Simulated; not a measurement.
# Sr15O16, PBE: a self-consistent calculation at fixed positions

Program: an electronic-structure code (development build), plane waves with its own PAW datasets. The cell is a crystal's, with a point defect. It was generated, and needn't be a real material.

## Input

Lengths are in Å, energies in eV and positions fractional. Keys for the starting density, mixing and convergence are left out.

```yaml
crystal:
  lattice:
    - [-5.11312508, 5.11312508, 5.11312508]
    - [5.11312508, -5.11312508, 5.11312508]
    - [5.11312508, 5.11312508, -5.11312508]
  atoms:
    - { symbol: Sr, position: [0.0, 0.25, 0.75] }
    - { symbol: Sr, position: [0.0, 0.5, 0.5] }
    - { symbol: Sr, position: [0.0, 0.75, 0.25] }
    - { symbol: Sr, position: [0.25, 0.0, 0.75] }
    - { symbol: Sr, position: [0.25, 0.25, 0.5] }
    - { symbol: Sr, position: [0.25, 0.5, 0.25] }
    - { symbol: Sr, position: [0.25, 0.75, 0.0] }
    - { symbol: Sr, position: [0.5, 0.0, 0.5] }
    - { symbol: Sr, position: [0.5, 0.25, 0.25] }
    - { symbol: Sr, position: [0.5, 0.5, 0.0] }
    - { symbol: Sr, position: [0.5, 0.75, 0.75] }
    - { symbol: Sr, position: [0.75, 0.0, 0.25] }
    - { symbol: Sr, position: [0.75, 0.25, 0.0] }
    - { symbol: Sr, position: [0.75, 0.5, 0.75] }
    - { symbol: Sr, position: [0.75, 0.75, 0.5] }
    - { symbol: O, position: [0.5, 0.5, 0.5] }
    - { symbol: O, position: [0.5, 0.75, 0.25] }
    - { symbol: O, position: [0.5, 0.0, 0.0] }
    - { symbol: O, position: [0.5, 0.25, 0.75] }
    - { symbol: O, position: [0.75, 0.5, 0.25] }
    - { symbol: O, position: [0.749141066, 0.749141066, 0.0], spin: 0.1667 }
    - { symbol: O, position: [0.749141066, 0.0, 0.749141066], spin: 0.1667 }
    - { symbol: O, position: [0.75, 0.25, 0.5] }
    - { symbol: O, position: [0.0, 0.5, 0.0] }
    - { symbol: O, position: [0.0, 0.749141066, 0.749141066], spin: 0.1667 }
    - { symbol: O, position: [0.0, 0.0, 0.5] }
    - { symbol: O, position: [0.0, 0.250858934, 0.250858934], spin: 0.1667 }
    - { symbol: O, position: [0.25, 0.5, 0.75] }
    - { symbol: O, position: [0.25, 0.75, 0.5] }
    - { symbol: O, position: [0.250858934, 0.0, 0.250858934], spin: 0.1667 }
    - { symbol: O, position: [0.250858934, 0.250858934, 0.0], spin: 0.1667 }
kpoints:
  mp_grid: { grid: [3, 3, 3], shift: [0.5, 0.5, 0.5] }
magnetization:
  spin_polarized: true
scf:
  occupations: { method: fermi_dirac, width: 0.0247 }
hamiltonian:
  pseudopotentials: { kind: paw }
  xc: pbe
basis:
  ecutwfc: 420
total_charge: -1
```

## Result

- Free energy: -62273.9772 eV per cell, -2008.8380 eV per atom (its zero depends on the PAW datasets)
- Energy extrapolated to zero smearing: -62273.9729 eV per cell
- Valence electrons: 247
- k-points at the start of the run: 4
- Spin: collinear

Electrons near each atom are the smooth valence density's integral over a sphere (radii in Å: Sr 1.40, O 0.95). The spheres may overlap, only waves up to 11 Å⁻¹ are summed, and the values aren't ionic charges. The spin moments are the program's own, from other spheres that don't overlap.

| Atom | Electrons | Spin moment, μB |
|---|---|---|
| Sr 1 | 8.17 | 0.00 |
| Sr 2 | 8.19 | 0.01 |
| Sr 3 | 8.17 | 0.00 |
| Sr 4 | 8.17 | 0.00 |
| Sr 5 | 8.17 | 0.00 |
| Sr 6 | 8.17 | 0.00 |
| Sr 7 | 8.17 | 0.00 |
| Sr 8 | 8.19 | 0.01 |
| Sr 9 | 8.17 | 0.00 |
| Sr 10 | 8.19 | 0.01 |
| Sr 11 | 8.17 | 0.00 |
| Sr 12 | 8.17 | 0.00 |
| Sr 13 | 8.17 | 0.00 |
| Sr 14 | 8.17 | 0.00 |
| Sr 15 | 8.17 | 0.00 |
| O 16 | 5.65 | 0.00 |
| O 17 | 5.65 | 0.00 |
| O 18 | 5.65 | 0.00 |
| O 19 | 5.65 | 0.00 |
| O 20 | 5.65 | 0.00 |
| O 21 | 5.58 | 0.16 |
| O 22 | 5.58 | 0.16 |
| O 23 | 5.65 | 0.00 |
| O 24 | 5.65 | 0.00 |
| O 25 | 5.58 | 0.16 |
| O 26 | 5.65 | 0.00 |
| O 27 | 5.58 | 0.16 |
| O 28 | 5.65 | 0.00 |
| O 29 | 5.65 | 0.00 |
| O 30 | 5.58 | 0.16 |
| O 31 | 5.58 | 0.16 |

Long-wave Fourier components of the smooth valence density, as its integral over the cell times exp(-iG·r), in electrons:

| h k l | d, Å | Re | Im |
|---|---|---|---|
| 0 0 1 | 7.231 | -8.44 | 0.00 |
| 0 1 0 | 7.231 | -8.44 | 0.00 |
| 0 1 -1 | 7.231 | -8.44 | 0.00 |
| 1 0 0 | 7.231 | -8.44 | 0.00 |
| 1 0 -1 | 7.231 | -8.44 | 0.00 |
| 1 -1 0 | 7.231 | -8.44 | 0.00 |
| 1 1 -1 | 5.113 | -7.17 | 0.00 |
| 1 -1 1 | 5.113 | -7.17 | 0.00 |
| 1 -1 -1 | 5.113 | -7.17 | 0.00 |
| 0 1 1 | 4.175 | -6.43 | 0.00 |
| 0 1 -2 | 4.175 | -6.43 | 0.00 |
| 0 2 -1 | 4.175 | -6.43 | 0.00 |
| 1 0 1 | 4.175 | -6.43 | 0.00 |
| 1 0 -2 | 4.175 | -6.43 | 0.00 |

This state isn't known to be the ground state.
